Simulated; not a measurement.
# Mg2F4, PBE: a self-consistent calculation at fixed positions

Program: an electronic-structure code (development build), plane waves with its own PAW datasets. The cell is disordered. It was generated, and needn't be a real material.

## Input

Lengths are in Å, energies in eV and positions fractional. Keys for the starting density, mixing and convergence are left out.

```yaml
crystal:
  lattice:
    - [3.921953, 0.154533, 1.335631]
    - [-1.044867, 3.558199, 0.266024]
    - [-0.014611, -0.800107, 4.723655]
  atoms:
    - { symbol: Mg, position: [0.300653, 0.06307, 0.719411] }
    - { symbol: Mg, position: [0.276275, 0.508712, 0.253624] }
    - { symbol: F, position: [0.704318, 0.835331, 0.870699] }
    - { symbol: F, position: [0.7271, 0.603866, 0.533838] }
    - { symbol: F, position: [0.769434, 0.30913, 0.944636] }
    - { symbol: F, position: [0.755634, 0.988226, 0.212806] }
kpoints:
  mp_grid: { grid: [5, 5, 4], shift: [0.5, 0.5, 0.0] }
magnetization:
  spin_polarized: false
scf:
  occupations: { method: fermi_dirac }
  lower_state_search: "off"
hamiltonian:
  pseudopotentials: { kind: paw }
  xc: pbe
basis:
  ecutwfc: 420
```

## Result

- Free energy: -7073.8643 eV per cell, -1178.9774 eV per atom (its zero depends on the PAW datasets)
- Energy extrapolated to zero smearing: -7073.8017 eV per cell
- Valence electrons: 48
- k-points at the start of the run: 51
- Spin: not polarised

Electrons near each atom are the smooth valence density's integral over a sphere (radii in Å: Mg 1.40, F 0.96). The spheres may overlap, only waves up to 11 Å⁻¹ are summed, and the values aren't ionic charges.

| Atom | Electrons |
|---|---|
| Mg 1 | 8.71 |
| Mg 2 | 8.74 |
| F 3 | 6.72 |
| F 4 | 6.67 |
| F 5 | 6.71 |
| F 6 | 6.70 |

Long-wave Fourier components of the smooth valence density, as its integral over the cell times exp(-iG·r), in electrons:

| h k l | d, Å | Re | Im |
|---|---|---|---|
| 0 0 1 | 4.556 | 3.73 | 1.69 |
| 1 0 0 | 3.872 | -5.32 | 9.05 |
| 0 1 0 | 3.636 | 1.40 | 1.04 |
| 1 0 1 | 3.511 | -1.05 | 4.10 |
| 1 -1 0 | 2.944 | 4.16 | 4.11 |
| 0 1 -1 | 2.879 | 3.15 | -12.4 |
| 1 -1 1 | 2.810 | 11.0 | 8.09 |
| 0 1 1 | 2.806 | 5.34 | 4.26 |
| 1 0 -1 | 2.594 | 2.42 | 7.65 |
| 1 1 0 | 2.430 | -5.67 | 0.83 |
| 1 1 1 | 2.313 | 19.6 | -3.13 |
| 1 0 2 | 2.283 | -2.73 | 14.8 |
| 0 0 2 | 2.278 | -8.72 | 1.52 |
| 1 -1 -1 | 2.233 | -20.1 | 5.58 |

This state isn't known to be the ground state.
